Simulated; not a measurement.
# Cu2Sc2O4, PBE +U: a self-consistent calculation at fixed positions

Program: an electronic-structure code (development build), plane waves with its own PAW datasets. The cell matches entry 4000157 of the Crystallography Open Database, at 1.014 times its volume per atom.

## Input

Lengths are in Å, energies in eV and positions fractional. Keys for the starting density, mixing and convergence are left out.

```yaml
crystal:
  lattice:
    - [3.23146582, 0.0, 0.0]
    - [-1.61573291, 2.798534, 0.0]
    - [0.0, 0.0, 11.46279685]
  atoms:
    - { symbol: Cu, position: [0.3333, 0.6667, 0.25] }
    - { symbol: Cu, position: [0.6666, 0.3333, 0.75] }
    - { symbol: Sc, position: [0.0, 0.0, 0.0] }
    - { symbol: Sc, position: [0.0, 0.0, 0.5] }
    - { symbol: O, position: [0.3333, 0.6667, 0.08941] }
    - { symbol: O, position: [0.6666, 0.3333, 0.58941] }
    - { symbol: O, position: [0.3333, 0.6667, 0.41059] }
    - { symbol: O, position: [0.6667, 0.3334, 0.91059] }
kpoints:
  mp_grid: { grid: [6, 6, 2], shift: [0.0, 0.0, 0.5] }
magnetization:
  spin_polarized: false
scf:
  occupations: { method: fermi_dirac, width: 0.083 }
hamiltonian:
  pseudopotentials: { kind: paw }
  xc: pbe
  hubbard:
    projectors: all-electron-ortho-atomic
    sites:
      - { species: Cu, l: d, u_eff: 6.74 }
      - { species: O, l: p, u_eff: 3.22 }
basis:
  ecutwfc: 420
```

## Result

- Free energy: -19794.2163 eV per cell, -2474.2770 eV per atom (its zero depends on the PAW datasets)
- Energy extrapolated to zero smearing: -19794.2163 eV per cell
- Valence electrons: 84
- k-points at the start of the run: 36
- Spin: not polarised

Electrons near each atom are the smooth valence density's integral over a sphere (radii in Å: Cu 1.40, Sc 1.40, O 0.95). The spheres may overlap, only waves up to 11 Å⁻¹ are summed, and the values aren't ionic charges.

| Atom | Electrons |
|---|---|
| Cu 1 | 19.00 |
| Cu 2 | 19.00 |
| Sc 3 | 9.86 |
| Sc 4 | 9.86 |
| O 5 | 5.81 |
| O 6 | 5.81 |
| O 7 | 5.81 |
| O 8 | 5.81 |

Eigenvalues of the Hubbard occupation matrices (for one spin):

- Cu 1 3d: 0.90 1.00 1.00 1.00 1.00
- Cu 2 3d: 0.90 1.00 1.00 1.00 1.00
- O 5 2p: 0.83 0.87 0.87
- O 6 2p: 0.83 0.87 0.87
- O 7 2p: 0.83 0.87 0.87
- O 8 2p: 0.83 0.87 0.87

Long-wave Fourier components of the smooth valence density, as its integral over the cell times exp(-iG·r), in electrons:

| h k l | d, Å | Re | Im |
|---|---|---|---|
| 0 0 2 | 5.731 | -7.12 | 0.00 |
| 0 0 4 | 2.866 | 29.7 | 0.00 |
| 0 1 0 | 2.799 | -11.1 | 0.00 |
| 1 0 0 | 2.799 | -11.1 | -0.01 |
| 1 -1 0 | 2.799 | -11.1 | -0.01 |
| 0 1 1 | 2.719 | 31.9 | 0.00 |
| 0 1 -1 | 2.719 | -31.9 | 0.00 |
| 1 0 1 | 2.719 | -31.9 | -0.01 |
| 1 0 -1 | 2.719 | 31.9 | 0.01 |
| 1 -1 1 | 2.719 | 31.9 | 0.01 |
| 1 -1 -1 | 2.719 | -31.9 | -0.01 |
| 0 1 2 | 2.515 | 20.5 | 0.00 |
| 0 1 -2 | 2.515 | 20.5 | 0.00 |
| 1 0 2 | 2.515 | 20.6 | 0.01 |

This state isn't known to be the ground state.
